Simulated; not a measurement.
# Ca2Tl6, r2SCAN: a self-consistent calculation at fixed positions

Program: an electronic-structure code (development build), plane waves with its own PAW datasets. The cell is strained, with displaced atoms. It was generated, and needn't be a real material.

## Input

Lengths are in Å, energies in eV and positions fractional. Keys for the starting density, mixing and convergence are left out.

```yaml
crystal:
  lattice:
    - [9.329966, -0.018538, -0.118993]
    - [-0.009269, 4.73864, -0.232625]
    - [-0.059497, -0.232625, 4.547556]
  atoms:
    - { symbol: Ca, position: [0.002085, 0.951903, 0.952554] }
    - { symbol: Ca, position: [0.525844, 0.003593, 0.022431] }
    - { symbol: Tl, position: [0.992902, 0.461126, 0.47445] }
    - { symbol: Tl, position: [0.498214, 0.40813, 0.588958] }
    - { symbol: Tl, position: [0.286503, 0.076246, 0.51662] }
    - { symbol: Tl, position: [0.75188, 0.970563, 0.55102] }
    - { symbol: Tl, position: [0.259868, 0.525656, 0.00284] }
    - { symbol: Tl, position: [0.708355, 0.489061, 0.027073] }
kpoints:
  mp_grid: { grid: [2, 4, 4], shift: [0.5, 0.0, 0.5] }
magnetization:
  spin_polarized: false
scf:
  occupations: { method: cold, width: 0.2357 }
  lower_state_search: "off"
hamiltonian:
  pseudopotentials: { kind: paw }
  xc: r2scan
basis:
  ecutwfc: 500
```

## Result

- Free energy: -72394.2368 eV per cell, -9049.2796 eV per atom (its zero depends on the PAW datasets)
- Energy extrapolated to zero smearing: -72394.2260 eV per cell
- Valence electrons: 98
- k-points at the start of the run: 16
- Spin: not polarised

Electrons near each atom are the smooth valence density's integral over a sphere (radii in Å: Ca 1.40, Tl 1.40). The spheres may overlap, only waves up to 11 Å⁻¹ are summed, and the values aren't ionic charges.

| Atom | Electrons |
|---|---|
| Ca 1 | 8.45 |
| Ca 2 | 8.63 |
| Tl 3 | 11.35 |
| Tl 4 | 11.62 |
| Tl 5 | 11.50 |
| Tl 6 | 11.43 |
| Tl 7 | 11.38 |
| Tl 8 | 11.45 |

Long-wave Fourier components of the smooth valence density, as the integral over the cell of the density times exp(-iG·r), in electrons:

| h k l | d, Å | Re | Im |
|---|---|---|---|
| 1 0 0 | 9.328 | -6.36 | 1.71 |
| 0 1 0 | 4.721 | -4.20 | -7.46 |
| 2 0 0 | 4.664 | -2.68 | -0.64 |
| 0 0 1 | 4.529 | -2.98 | 6.92 |
| 1 -1 0 | 4.222 | 3.33 | -4.07 |
| 1 1 0 | 4.202 | -3.90 | 8.19 |
| 1 0 -1 | 4.117 | -2.05 | 3.48 |
| 1 0 1 | 4.033 | -2.69 | -2.47 |
| 0 1 -1 | 3.445 | -6.28 | 6.87 |
| 2 -1 0 | 3.328 | -3.33 | 6.65 |
| 2 1 0 | 3.308 | -0.54 | -0.22 |
| 2 0 -1 | 3.293 | -1.43 | -11.2 |
| 1 1 -1 | 3.248 | 17.3 | -5.30 |
| 1 -1 1 | 3.215 | -0.81 | 8.84 |

This state isn't known to be the ground state.
